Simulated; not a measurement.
# Yb2Br4, PBE: a self-consistent calculation at fixed positions

Program: an electronic-structure code (development build), plane waves with its own PAW datasets. The cell is strained, with displaced atoms. It was generated, and needn't be a real material.

## Input

Lengths are in Å, energies in eV and positions fractional. Keys for the starting density, mixing and convergence are left out.

```yaml
crystal:
  lattice:
    - [6.82225, -0.041116, -0.014726]
    - [-0.042976, 6.986839, -0.047673]
    - [-0.009706, -0.030062, 4.569005]
  atoms:
    - { symbol: Yb, position: [0.003484, 0.00437, 0.038826], spin: 1, spin_axis: [0.36289, 0.42344, -0.83007] }
    - { symbol: Yb, position: [0.506696, 0.493178, 0.502125], spin: 1, spin_axis: [0.81191, 0.37931, -0.44377] }
    - { symbol: Br, position: [0.262993, 0.327719, 0.987007] }
    - { symbol: Br, position: [0.728293, 0.670883, 0.017065] }
    - { symbol: Br, position: [0.781986, 0.176272, 0.483101] }
    - { symbol: Br, position: [0.243865, 0.837001, 0.489557] }
kpoints:
  mp_grid: { grid: [3, 3, 4], shift: [0.0, 0.0, 0.0] }
magnetization:
  noncollinear: true
  spin_orbit: false
scf:
  occupations: { method: fermi_dirac, width: 0.0258 }
hamiltonian:
  pseudopotentials: { kind: paw }
  xc: pbe
basis:
  ecutwfc: 420
```

## Result

- Free energy: -38733.9530 eV per cell, -6455.6588 eV per atom (its zero depends on the PAW datasets)
- Energy extrapolated to zero smearing: -38733.9530 eV per cell
- Valence electrons: 76
- k-points at the start of the run: 19
- Spin: spinor wavefunctions, with every site's spin moment under 0.01 μB

Electrons near each atom are the smooth valence density's integral over a sphere (radii in Å: Yb 1.40, Br 1.40). The spheres may overlap, only waves up to 11 Å⁻¹ are summed, and the values aren't ionic charges.

| Atom | Electrons |
|---|---|
| Yb 1 | 22.03 |
| Yb 2 | 22.00 |
| Br 3 | 6.12 |
| Br 4 | 6.11 |
| Br 5 | 6.13 |
| Br 6 | 6.11 |

Long-wave Fourier components of the smooth valence density, as the integral over the cell of the density times exp(-iG·r), in electrons:

| h k l | d, Å | Re | Im |
|---|---|---|---|
| 0 1 0 | 6.986 | 0.15 | -1.79 |
| 1 0 0 | 6.822 | 0.15 | 0.27 |
| 1 -1 0 | 4.911 | 41.4 | -1.06 |
| 1 1 0 | 4.851 | 41.1 | -2.42 |
| 0 0 1 | 4.569 | -0.58 | -5.52 |
| 0 1 -1 | 3.847 | 28.3 | 5.47 |
| 1 0 -1 | 3.804 | 33.8 | 3.69 |
| 0 1 1 | 3.800 | 29.1 | -4.61 |
| 1 0 1 | 3.788 | 35.4 | -5.91 |
| 0 2 0 | 3.493 | 27.8 | 0.82 |
| 2 0 0 | 3.411 | 21.6 | -1.54 |
| 1 -1 1 | 3.356 | 11.5 | -2.09 |
| 1 1 -1 | 3.347 | -12.0 | 4.27 |
| 1 -1 -1 | 3.334 | 11.6 | 5.12 |

This state isn't known to be the ground state.
